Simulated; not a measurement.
# K2SeCl6, a composed functional: a self-consistent calculation at fixed positions

Program: an electronic-structure code (development build), plane waves with its own PAW datasets. The cell is a known structure type with other elements put in, at an estimated volume. It was generated, and needn't be a real material.

## Input

Lengths are in Å, energies in eV and positions fractional. Keys for the starting density, mixing and convergence are left out.

```yaml
crystal:
  lattice:
    - [0.0, 4.964247, 4.964247]
    - [4.964247, 0.0, 4.964247]
    - [4.964247, 4.964247, 0.0]
  atoms:
    - { symbol: K, position: [0.25, 0.25, 0.25] }
    - { symbol: K, position: [0.75, 0.75, 0.75] }
    - { symbol: Se, position: [0.0, 0.0, 0.0] }
    - { symbol: Cl, position: [0.755, 0.245, 0.245] }
    - { symbol: Cl, position: [0.245, 0.755, 0.245] }
    - { symbol: Cl, position: [0.245, 0.755, 0.755] }
    - { symbol: Cl, position: [0.755, 0.245, 0.755] }
    - { symbol: Cl, position: [0.245, 0.245, 0.755] }
    - { symbol: Cl, position: [0.755, 0.755, 0.245] }
kpoints:
  mp_grid: { grid: [2, 2, 2], shift: [0, 0, 0] }
magnetization:
  spin_polarized: false
scf:
  occupations: { method: fermi_dirac }
hamiltonian:
  pseudopotentials: { kind: paw }
  xc: { preset: r2scan0, exx: 0.228 }
basis:
  ecutwfc: 500
```

## Result

The hybrid ran on the mesh above. Its free energy and density were then corrected to a 3×3×3 mesh, by adding the change that an r2SCAN run showed between the two meshes.

- Free energy: -15073.4145 eV per cell, -1674.8238 eV per atom (its zero depends on the PAW datasets)
- Valence electrons: 76
- k-points at the start of the run: 3
- Spin: not polarised

Electrons near each atom are the smooth valence density's integral over a sphere (radii in Å: K 1.40, Se 1.40, Cl 1.28). The spheres may overlap, only waves up to 11 Å⁻¹ are summed, and the values aren't ionic charges.

| Atom | Electrons |
|---|---|
| K 1 | 7.79 |
| K 2 | 7.79 |
| Se 3 | 14.73 |
| Cl 4 | 6.18 |
| Cl 5 | 6.18 |
| Cl 6 | 6.18 |
| Cl 7 | 6.18 |
| Cl 8 | 6.18 |
| Cl 9 | 6.18 |

Long-wave Fourier components of the smooth valence density, as its integral over the cell times exp(-iG·r), in electrons:

| h k l | d, Å | Re | Im |
|---|---|---|---|
| 0 0 1 | 5.732 | 15.0 | 0.00 |
| 0 1 0 | 5.732 | 15.0 | 0.00 |
| 1 0 0 | 5.732 | 15.0 | 0.00 |
| 1 1 1 | 5.732 | 15.0 | 0.00 |
| 0 1 1 | 4.964 | 10.4 | 0.00 |
| 1 0 1 | 4.964 | 10.4 | 0.00 |
| 1 1 0 | 4.964 | 10.4 | 0.00 |
| 0 1 -1 | 3.510 | 14.3 | 0.00 |
| 1 0 -1 | 3.510 | 14.3 | 0.00 |
| 1 1 2 | 3.510 | 14.3 | 0.00 |
| 1 2 1 | 3.510 | 14.3 | 0.00 |
| 1 -1 0 | 3.510 | 14.3 | 0.00 |
| 2 1 1 | 3.510 | 14.3 | 0.00 |
| 0 1 2 | 2.994 | 10.4 | 0.00 |

This state isn't known to be the ground state.
